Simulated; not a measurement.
# Sr2Br8Pr2, PBE: a self-consistent calculation at fixed positions

Program: an electronic-structure code (development build), plane waves with its own PAW datasets. The cell is a known structure type with other elements put in, at an estimated volume. It was generated, and needn't be a real material.

## Input

Lengths are in Å, energies in eV and positions fractional. Keys for the starting density, mixing and convergence are left out.

```yaml
crystal:
  lattice:
    - [-1.541389, 0.0, 7.749121]
    - [6.758409, 0.0, 0.0]
    - [2.60851, 6.789087, 3.874561]
  atoms:
    - { symbol: Sr, position: [0.86436, 0.61436, 0.27128] }
    - { symbol: Sr, position: [0.13564, 0.38564, 0.72872] }
    - { symbol: Br, position: [0.86651, 0.6339, 0.8729] }
    - { symbol: Br, position: [0.26059, 0.9932, 0.8729] }
    - { symbol: Br, position: [0.13349, 0.3661, 0.1271] }
    - { symbol: Br, position: [0.73941, 0.0068, 0.1271] }
    - { symbol: Pr, position: [0.50037, 0.75037, 0.99926] }
    - { symbol: Pr, position: [0.49963, 0.24963, 0.00074] }
    - { symbol: Br, position: [0.44454, 0.35385, 0.35298] }
    - { symbol: Br, position: [0.20248, 0.79317, 0.35298] }
    - { symbol: Br, position: [0.55546, 0.64615, 0.64702] }
    - { symbol: Br, position: [0.79752, 0.20683, 0.64702] }
kpoints:
  mp_grid: { grid: [3, 3, 3], shift: [0.0, 0.0, 0.0] }
magnetization:
  spin_polarized: false
scf:
  occupations: { method: fermi_dirac, width: 0.0192 }
  lower_state_search: "off"
hamiltonian:
  pseudopotentials: { kind: paw }
  xc: pbe
basis:
  ecutwfc: 420
```

## Result

- Free energy: -43244.1236 eV per cell, -3603.6770 eV per atom (its zero depends on the PAW datasets)
- Energy extrapolated to zero smearing: -43244.0830 eV per cell
- Valence electrons: 102
- k-points at the start of the run: 10
- Spin: not polarised

Electrons near each atom are the smooth valence density's integral over a sphere (radii in Å: Sr 1.40, Br 1.40, Pr 1.40). The spheres may overlap, only waves up to 11 Å⁻¹ are summed, and the values aren't ionic charges.

| Atom | Electrons |
|---|---|
| Sr 1 | 7.99 |
| Sr 2 | 7.99 |
| Br 3 | 6.16 |
| Br 4 | 6.16 |
| Br 5 | 6.16 |
| Br 6 | 6.16 |
| Pr 7 | 10.51 |
| Pr 8 | 10.51 |
| Br 9 | 6.14 |
| Br 10 | 6.14 |
| Br 11 | 6.14 |
| Br 12 | 6.14 |

Long-wave Fourier components of the smooth valence density, as its integral over the cell times exp(-iG·r), in electrons:

| h k l | d, Å | Re | Im |
|---|---|---|---|
| 0 0 1 | 6.789 | 21.5 | 0.00 |
| 1 0 0 | 6.730 | -11.2 | 0.00 |
| 1 0 1 | 6.730 | -11.2 | 0.00 |
| 0 1 0 | 5.957 | -11.6 | 0.00 |
| 0 1 1 | 5.957 | 11.6 | 0.00 |
| 1 -1 1 | 4.323 | -7.54 | 0.00 |
| 1 -1 -1 | 4.323 | 7.54 | 0.00 |
| 1 0 -1 | 3.908 | -11.3 | 0.00 |
| 1 0 2 | 3.908 | -11.3 | 0.00 |
| 2 0 1 | 3.875 | 14.7 | 0.00 |
| 1 1 0 | 3.815 | -9.33 | 0.00 |
| 1 1 2 | 3.815 | 9.33 | 0.00 |
| 0 1 -1 | 3.738 | 0.52 | 0.00 |
| 0 1 2 | 3.738 | -0.52 | 0.00 |

This state isn't known to be the ground state.
